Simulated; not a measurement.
# Mo4Li3PbS8, a composed functional: a self-consistent calculation at fixed positions

Program: an electronic-structure code (development build), plane waves with its own PAW datasets. The cell is a crystal's, with a point defect. It was generated, and needn't be a real material.

## Input

Lengths are in Å, energies in eV and positions fractional. Keys for the starting density, mixing and convergence are left out.

```yaml
crystal:
  lattice:
    - [3.880278, 5.788015, 0.198864]
    - [-3.073278, 5.635361, -0.13168]
    - [0.402905, 0.267744, 6.232109]
  atoms:
    - { symbol: Mo, position: [0.524998, 0.183434, 0.497751] }
    - { symbol: Mo, position: [0.521082, 0.753418, 0.506931] }
    - { symbol: Li, position: [0.01004, 0.724961, 0.020623] }
    - { symbol: Pb, position: [0.000134, 0.288436, 0.0082] }
    - { symbol: Mo, position: [0.937693, 0.837673, 0.44741] }
    - { symbol: Mo, position: [0.044427, 0.225708, 0.498292] }
    - { symbol: S, position: [0.121764, 0.424936, 0.80695] }
    - { symbol: S, position: [0.940708, 0.559637, 0.248591] }
    - { symbol: S, position: [0.68385, 0.931346, 0.82403] }
    - { symbol: S, position: [0.334309, 0.094313, 0.260398] }
    - { symbol: S, position: [0.180203, 0.828761, 0.749521] }
    - { symbol: S, position: [0.898643, 0.065236, 0.224012] }
    - { symbol: S, position: [0.727376, 0.345403, 0.717747] }
    - { symbol: S, position: [0.269375, 0.634244, 0.26321] }
    - { symbol: Li, position: [0.533971, 0.159479, 0.035653] }
    - { symbol: Li, position: [0.509653, 0.788223, 0.965735] }
kpoints:
  mp_grid: { grid: [3, 3, 3], shift: [0.0, 0.5, 0.0] }
magnetization:
  spin_polarized: false
scf:
  occupations: { method: gaussian, width: 0.0128 }
  lower_state_search: "off"
hamiltonian:
  pseudopotentials: { kind: paw }
  xc: { exchange: { slater: 0.63, b88: 0.37 }, correlation: pbe }
basis:
  ecutwfc: 420
```

## Result

- Free energy: -38690.6123 eV per cell, -2418.1633 eV per atom (its zero depends on the PAW datasets)
- Energy extrapolated to zero smearing: -38690.6121 eV per cell
- Valence electrons: 127
- k-points at the start of the run: 14
- Spin: not polarised

Electrons near each atom are the smooth valence density's integral over a sphere (radii in Å: Mo 1.40, Li 1.40, Pb 1.40, S 1.32). The spheres may overlap, only waves up to 11 Å⁻¹ are summed, and the values aren't ionic charges.

| Atom | Electrons |
|---|---|
| Mo 1 | 12.60 |
| Mo 2 | 12.36 |
| Li 3 | 4.38 |
| Pb 4 | 13.25 |
| Mo 5 | 13.60 |
| Mo 6 | 13.02 |
| S 7 | 6.18 |
| S 8 | 6.11 |
| S 9 | 5.53 |
| S 10 | 5.84 |
| S 11 | 5.30 |
| S 12 | 6.18 |
| S 13 | 5.50 |
| S 14 | 5.45 |
| Li 15 | 4.03 |
| Li 16 | 3.30 |

Long-wave Fourier components of the smooth valence density, as its integral over the cell times exp(-iG·r), in electrons:

| h k l | d, Å | Re | Im |
|---|---|---|---|
| 0 0 1 | 6.205 | -24.8 | -5.42 |
| 1 0 0 | 6.139 | 16.5 | 2.31 |
| 1 1 0 | 5.696 | -8.66 | -4.94 |
| 0 1 0 | 5.682 | 12.1 | -7.94 |
| 1 0 1 | 4.652 | 7.29 | -9.21 |
| 0 1 -1 | 4.340 | -12.4 | -2.95 |
| 1 1 1 | 4.290 | 1.55 | -3.22 |
| 1 0 -1 | 4.124 | 13.2 | 3.61 |
| 1 1 -1 | 4.109 | -7.23 | -5.63 |
| 0 1 1 | 4.056 | -8.78 | -8.08 |
| 2 1 0 | 3.456 | -2.64 | -4.73 |
| 1 -1 0 | 3.446 | -5.38 | 12.3 |
| 1 2 0 | 3.210 | -7.41 | 14.6 |
| 1 -1 1 | 3.162 | -13.3 | 1.20 |

This state isn't known to be the ground state.
